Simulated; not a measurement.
# Fe3Pd, r2SCAN: a self-consistent calculation at fixed positions

Program: an electronic-structure code (development build), plane waves with its own PAW datasets. The cell is strained, with displaced atoms. It was generated, and needn't be a real material.

## Input

Lengths are in Å, energies in eV and positions fractional. Keys for the starting density, mixing and convergence are left out.

```yaml
crystal:
  lattice:
    - [3.882283, -0.012165, 0.012704]
    - [-0.012165, 3.845884, -0.033013]
    - [0.012704, -0.033013, 3.882244]
  atoms:
    - { symbol: Fe, position: [0.016436, 0.493476, 0.486777] }
    - { symbol: Fe, position: [0.483123, 0.972448, 0.481486] }
    - { symbol: Fe, position: [0.495545, 0.482469, 0.985383] }
    - { symbol: Pd, position: [0.005074, 0.987452, 0.990366] }
kpoints:
  mp_grid: { grid: [5, 5, 5], shift: [0.0, 0.0, 0.0] }
magnetization:
  spin_polarized: false
scf:
  occupations: { method: fermi_dirac }
  lower_state_search: "off"
hamiltonian:
  pseudopotentials: { kind: paw }
  xc: r2scan
basis:
  ecutwfc: 500
```

## Result

- Free energy: -20438.3675 eV per cell, -5109.5919 eV per atom (its zero depends on the PAW datasets)
- Energy extrapolated to zero smearing: -20438.2065 eV per cell
- Valence electrons: 66
- k-points at the start of the run: 63
- Spin: not polarised

Electrons near each atom are the smooth valence density's integral over a sphere (radii in Å: Fe 1.40, Pd 1.40). The spheres may overlap, only waves up to 11 Å⁻¹ are summed, and the values aren't ionic charges.

| Atom | Electrons |
|---|---|
| Fe 1 | 15.45 |
| Fe 2 | 15.46 |
| Fe 3 | 15.44 |
| Pd 4 | 17.32 |

Long-wave Fourier components of the smooth valence density, as the integral over the cell of the density times exp(-iG·r), in electrons:

| h k l | d, Å | Re | Im |
|---|---|---|---|
| 1 0 0 | 3.882 | 0.81 | -3.52 |
| 0 0 1 | 3.882 | 0.86 | -0.56 |
| 0 1 0 | 3.845 | 0.64 | 1.36 |
| 0 1 -1 | 2.756 | -0.01 | -1.08 |
| 1 0 1 | 2.754 | -0.21 | 1.64 |
| 1 -1 0 | 2.740 | 0.01 | 0.21 |
| 1 0 -1 | 2.736 | 0.13 | 1.60 |
| 1 1 0 | 2.724 | 0.28 | -0.31 |
| 0 1 1 | 2.709 | 0.42 | -2.41 |
| 1 -1 1 | 2.257 | 36.6 | -0.46 |
| 1 1 -1 | 2.237 | 36.1 | 0.47 |
| 1 1 1 | 2.222 | 35.1 | 6.74 |
| 1 -1 -1 | 2.221 | 35.4 | -6.78 |
| 2 0 0 | 1.941 | 31.0 | 0.06 |

This state isn't known to be the ground state. Spin polarisation was switched off, and a magnetic state may lie much lower.
